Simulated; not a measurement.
# K2Cu2Br4, LDA: a self-consistent calculation at fixed positions

Program: an electronic-structure code (development build), plane waves with its own PAW datasets. The cell is a known structure type with other elements put in, at an estimated volume. It was generated, and needn't be a real material.

## Input

Lengths are in Å, energies in eV and positions fractional. Keys for the starting density, mixing and convergence are left out.

```yaml
crystal:
  lattice:
    - [0.0, 4.308678, 0.0]
    - [9.367304, -2.154339, 0.0]
    - [0.0, 0.0, -5.60033]
  atoms:
    - { symbol: K, position: [0.583, 0.166, 0.75] }
    - { symbol: K, position: [0.417, 0.834, 0.25] }
    - { symbol: Cu, position: [0.2, 0.4, 0.25] }
    - { symbol: Cu, position: [0.8, 0.6, 0.75] }
    - { symbol: Br, position: [0.929, 0.858, 0.75] }
    - { symbol: Br, position: [0.071, 0.142, 0.25] }
    - { symbol: Br, position: [0.22, 0.44, 0.75] }
    - { symbol: Br, position: [0.78, 0.56, 0.25] }
kpoints:
  mp_grid: { grid: [4, 2, 3], shift: [0.0, 0.0, 0.5] }
magnetization:
  spin_polarized: false
scf:
  occupations: { method: fermi_dirac, width: 0.0152 }
  lower_state_search: "off"
hamiltonian:
  pseudopotentials: { kind: paw }
  xc: lda
basis:
  ecutwfc: 420
```

## Result

- Free energy: -26886.4047 eV per cell, -3360.8006 eV per atom (its zero depends on the PAW datasets)
- Energy extrapolated to zero smearing: -26886.4047 eV per cell
- Valence electrons: 84
- k-points at the start of the run: 12
- Spin: not polarised

Electrons near each atom are the smooth valence density's integral over a sphere (radii in Å: K 1.40, Cu 1.40, Br 1.40). The spheres may overlap, only waves up to 11 Å⁻¹ are summed, and the values aren't ionic charges.

| Atom | Electrons |
|---|---|
| K 1 | 7.79 |
| K 2 | 7.79 |
| Cu 3 | 18.26 |
| Cu 4 | 18.26 |
| Br 5 | 6.08 |
| Br 6 | 6.08 |
| Br 7 | 6.06 |
| Br 8 | 6.06 |

Long-wave Fourier components of the smooth valence density, as its integral over the cell times exp(-iG·r), in electrons:

| h k l | d, Å | Re | Im |
|---|---|---|---|
| 0 1 0 | 9.367 | -25.3 | 0.00 |
| 0 1 1 | 4.807 | -12.3 | 0.00 |
| 0 1 -1 | 4.807 | 12.3 | 0.00 |
| 0 2 0 | 4.684 | 8.77 | 0.00 |
| 1 0 0 | 4.199 | 8.97 | 0.00 |
| 1 -1 0 | 4.199 | 8.97 | 0.00 |
| 0 2 1 | 3.593 | 27.1 | 0.00 |
| 0 2 -1 | 3.593 | -27.1 | 0.00 |
| 1 1 0 | 3.546 | -27.5 | 0.00 |
| 1 -2 0 | 3.546 | -27.5 | 0.00 |
| 1 0 1 | 3.360 | -30.7 | 0.00 |
| 1 0 -1 | 3.360 | 30.7 | 0.00 |
| 1 -1 1 | 3.360 | 30.7 | 0.00 |
| 1 -1 -1 | 3.360 | -30.7 | 0.00 |

This state isn't known to be the ground state.
